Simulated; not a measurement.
# CuO2Ca2Cl2, PBE +U: a self-consistent calculation at fixed positions

Program: an electronic-structure code (development build), plane waves with its own PAW datasets. The cell is strained, with displaced atoms. It was generated, and needn't be a real material.

## Input

Lengths are in Å, energies in eV and positions fractional. Keys for the starting density, mixing and convergence are left out.

```yaml
crystal:
  lattice:
    - [-0.023309, 3.904039, 0.041946]
    - [3.975532, -0.023309, 0.007445]
    - [1.961692, 1.859126, -7.627152]
  atoms:
    - { symbol: Cu, position: [0.03519, 0.01588, 0.981322], spin: 1.0 }
    - { symbol: O, position: [0.511602, 0.999657, 0.006619], spin: 0.0 }
    - { symbol: O, position: [0.001051, 0.503858, 0.994274], spin: 0.0 }
    - { symbol: Ca, position: [0.439923, 0.432032, 0.178142], spin: 0.0 }
    - { symbol: Ca, position: [0.593978, 0.601462, 0.823689], spin: 0.0 }
    - { symbol: Cl, position: [0.147943, 0.194734, 0.636869], spin: 0.0 }
    - { symbol: Cl, position: [0.847604, 0.850647, 0.37694], spin: 0.0 }
kpoints:
  mp_grid: { grid: [5, 5, 3], shift: [0.5, 0.0, 0.5] }
magnetization:
  spin_polarized: true
scf:
  occupations: { method: fermi_dirac }
hamiltonian:
  pseudopotentials: { kind: paw }
  xc: pbe
  hubbard:
    projectors: all-electron-ortho-atomic
    sites:
      - { species: Cu, l: d, u_eff: 1.32 }
      - { species: O, l: p, u_eff: 1.3 }
basis:
  ecutwfc: 420
```

## Result

- Free energy: -13560.1756 eV per cell, -1937.1679 eV per atom (its zero depends on the PAW datasets)
- Energy extrapolated to zero smearing: -13560.1529 eV per cell
- Valence electrons: 65
- k-points at the start of the run: 38
- Spin: collinear
- Total spin moment of the cell: about 0.1 μB

Electrons near each atom are the smooth valence density's integral over a sphere (radii in Å: Cu 1.40, O 0.95, Ca 1.40, Cl 1.28). The spheres may overlap, only waves up to 11 Å⁻¹ are summed, and the values aren't ionic charges. The spin moments are the program's own, from other spheres that don't overlap.

| Atom | Electrons | Spin moment, μB |
|---|---|---|
| Cu 1 | 19.05 | 0.07 |
| O 2 | 5.72 | 0.01 |
| O 3 | 5.72 | 0.02 |
| Ca 4 | 8.53 | 0.00 |
| Ca 5 | 8.53 | 0.00 |
| Cl 6 | 6.21 | 0.00 |
| Cl 7 | 6.20 | 0.00 |

Long-wave Fourier components of the smooth valence density, as its integral over the cell times exp(-iG·r), in electrons:

| h k l | d, Å | Re | Im |
|---|---|---|---|
| 0 0 1 | 7.651 | 28.6 | 2.40 |
| 0 1 0 | 3.851 | 8.71 | -0.83 |
| 0 1 1 | 3.844 | 7.71 | 0.67 |
| 0 0 2 | 3.825 | 16.9 | 3.79 |
| 1 0 0 | 3.802 | 9.20 | -1.78 |
| 1 0 1 | 3.763 | 6.84 | 0.24 |
| 0 1 -1 | 3.141 | 7.90 | -2.03 |
| 1 0 -1 | 3.132 | 6.66 | -5.42 |
| 0 1 2 | 3.129 | 9.21 | 2.81 |
| 1 0 2 | 3.068 | 10.3 | 1.46 |
| 1 -1 0 | 2.802 | 22.0 | -0.50 |
| 1 1 1 | 2.769 | 21.1 | -5.64 |
| 1 -1 -1 | 2.642 | 6.66 | -3.65 |
| 1 -1 1 | 2.620 | 5.07 | -0.31 |

This state isn't known to be the ground state.
